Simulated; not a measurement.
# SnCs2I6, a composed functional: a self-consistent calculation at fixed positions

Program: an electronic-structure code (development build), plane waves with its own PAW datasets. The cell is strained, with displaced atoms. It was generated, and needn't be a real material.

## Input

Lengths are in Å, energies in eV and positions fractional. Keys for the starting density, mixing and convergence are left out.

```yaml
crystal:
  lattice:
    - [-0.116191, 5.44603, 5.698861]
    - [5.853461, -0.092269, 5.674939]
    - [5.911231, 5.479878, -0.150039]
  atoms:
    - { symbol: Sn, position: [0.026662, 0.986204, 0.990649] }
    - { symbol: Cs, position: [0.250374, 0.26554, 0.244054] }
    - { symbol: Cs, position: [0.765012, 0.743723, 0.747973] }
    - { symbol: I, position: [0.754956, 0.238613, 0.264656] }
    - { symbol: I, position: [0.238253, 0.770232, 0.233762] }
    - { symbol: I, position: [0.234039, 0.769857, 0.753247] }
    - { symbol: I, position: [0.755411, 0.243531, 0.771428] }
    - { symbol: I, position: [0.237854, 0.244266, 0.758821] }
    - { symbol: I, position: [0.766471, 0.749079, 0.254192] }
kpoints:
  mp_grid: { grid: [2, 2, 2], shift: [0, 0, 0] }
magnetization:
  spin_polarized: false
scf:
  occupations: { method: methfessel_paxton, width: 0.0716 }
hamiltonian:
  pseudopotentials: { kind: paw }
  xc: { exchange: pbe, correlation: pbe, exx: { coeff: 0.279 } }
basis:
  ecutwfc: 420
```

## Result

The hybrid ran on the mesh above. Its free energy and density were then corrected to a 3×3×3 mesh, by adding the change that a PBE run showed between the two meshes.

- Free energy: -62489.1064 eV per cell, -6943.2340 eV per atom (its zero depends on the PAW datasets)
- Valence electrons: 134
- k-points at the start of the run: 8
- Spin: not polarised

Electrons near each atom are the smooth valence density's integral over a sphere (radii in Å: Sn 1.40, Cs 1.40, I 1.40). The spheres may overlap, only waves up to 11 Å⁻¹ are summed, and the values aren't ionic charges.

| Atom | Electrons |
|---|---|
| Sn 1 | 12.30 |
| Cs 2 | 6.68 |
| Cs 3 | 6.68 |
| I 4 | 15.12 |
| I 5 | 15.21 |
| I 6 | 15.16 |
| I 7 | 15.14 |
| I 8 | 15.16 |
| I 9 | 15.13 |

Long-wave Fourier components of the smooth valence density, as its integral over the cell times exp(-iG·r), in electrons:

| h k l | d, Å | Re | Im |
|---|---|---|---|
| 0 0 1 | 6.706 | 15.2 | 0.58 |
| 1 0 0 | 6.648 | 18.9 | -1.77 |
| 0 1 0 | 6.625 | 17.1 | 0.77 |
| 1 1 1 | 6.478 | 17.4 | -0.50 |
| 0 1 1 | 5.938 | 27.9 | 1.88 |
| 1 1 0 | 5.759 | 27.9 | -0.60 |
| 1 0 1 | 5.508 | 27.8 | -3.24 |
| 1 0 -1 | 4.197 | -6.00 | -5.13 |
| 1 2 1 | 4.074 | -5.78 | 0.01 |
| 1 -1 0 | 4.060 | -5.64 | -6.65 |
| 0 1 -1 | 4.026 | -5.55 | -0.38 |
| 1 1 2 | 4.017 | -5.31 | 2.25 |
| 2 1 1 | 3.936 | -5.46 | -1.48 |
| 1 -1 -1 | 3.577 | 7.51 | -3.11 |

This state isn't known to be the ground state.
